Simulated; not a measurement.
# Au2LiIn, HSE06: a self-consistent calculation at fixed positions

Program: an electronic-structure code (development build), plane waves with its own PAW datasets. The cell is a known structure type with other elements put in, then strained and with its atoms displaced. It was generated, and needn't be a real material.

## Input

Lengths are in Å, energies in eV and positions fractional. Keys for the starting density, mixing and convergence are left out.

```yaml
crystal:
  lattice:
    - [-0.00106, 3.265849, 3.262643]
    - [3.263608, -0.001654, 3.263237]
    - [3.262248, 3.265083, -0.000294]
  atoms:
    - { symbol: Au, position: [0.241885, 0.258236, 0.268859] }
    - { symbol: Au, position: [0.768828, 0.757393, 0.671853] }
    - { symbol: Li, position: [0.422938, 0.525156, 0.565541] }
    - { symbol: In, position: [0.018532, 0.94343, 0.991024] }
kpoints:
  mp_grid: { grid: [3, 3, 3], shift: [0, 0, 0] }
magnetization:
  spin_polarized: false
scf:
  occupations: { method: fermi_dirac }
hamiltonian:
  pseudopotentials: { kind: paw }
  xc: hse06
basis:
  ecutwfc: 420
```

## Result

The hybrid ran on the mesh above. Its free energy and density were then corrected to a 5×5×5 mesh, by adding the change that a PBE run showed between the two meshes.

- Free energy: -32112.2009 eV per cell, -8028.0502 eV per atom (its zero depends on the PAW datasets)
- Valence electrons: 54
- k-points at the start of the run: 14
- Spin: not polarised

Electrons near each atom are the smooth valence density's integral over a sphere (radii in Å: Au 1.40, Li 1.40, In 1.40). The spheres may overlap, only waves up to 11 Å⁻¹ are summed, and the values aren't ionic charges.

| Atom | Electrons |
|---|---|
| Au 1 | 17.91 |
| Au 2 | 17.93 |
| Li 3 | 2.97 |
| In 4 | 11.65 |

Long-wave Fourier components of the smooth valence density, as its integral over the cell times exp(-iG·r), in electrons:

| h k l | d, Å | Re | Im |
|---|---|---|---|
| 0 1 0 | 3.771 | 6.22 | 3.45 |
| 1 0 0 | 3.770 | 9.38 | -2.12 |
| 0 0 1 | 3.769 | -1.19 | -0.18 |
| 1 1 1 | 3.768 | 12.6 | 3.43 |
| 1 0 1 | 3.266 | -14.2 | -4.10 |
| 0 1 1 | 3.264 | -14.7 | -1.11 |
| 1 1 0 | 3.263 | -15.3 | 4.67 |
| 1 -1 0 | 2.309 | 23.8 | -1.38 |
| 0 1 -1 | 2.309 | 23.3 | -1.84 |
| 2 1 1 | 2.308 | 24.4 | 2.85 |
| 1 1 2 | 2.308 | 21.2 | 5.55 |
| 1 2 1 | 2.308 | 23.1 | 4.02 |
| 1 0 -1 | 2.307 | 22.4 | -3.29 |
| 1 -1 1 | 1.970 | -0.12 | -2.82 |

This state isn't known to be the ground state.
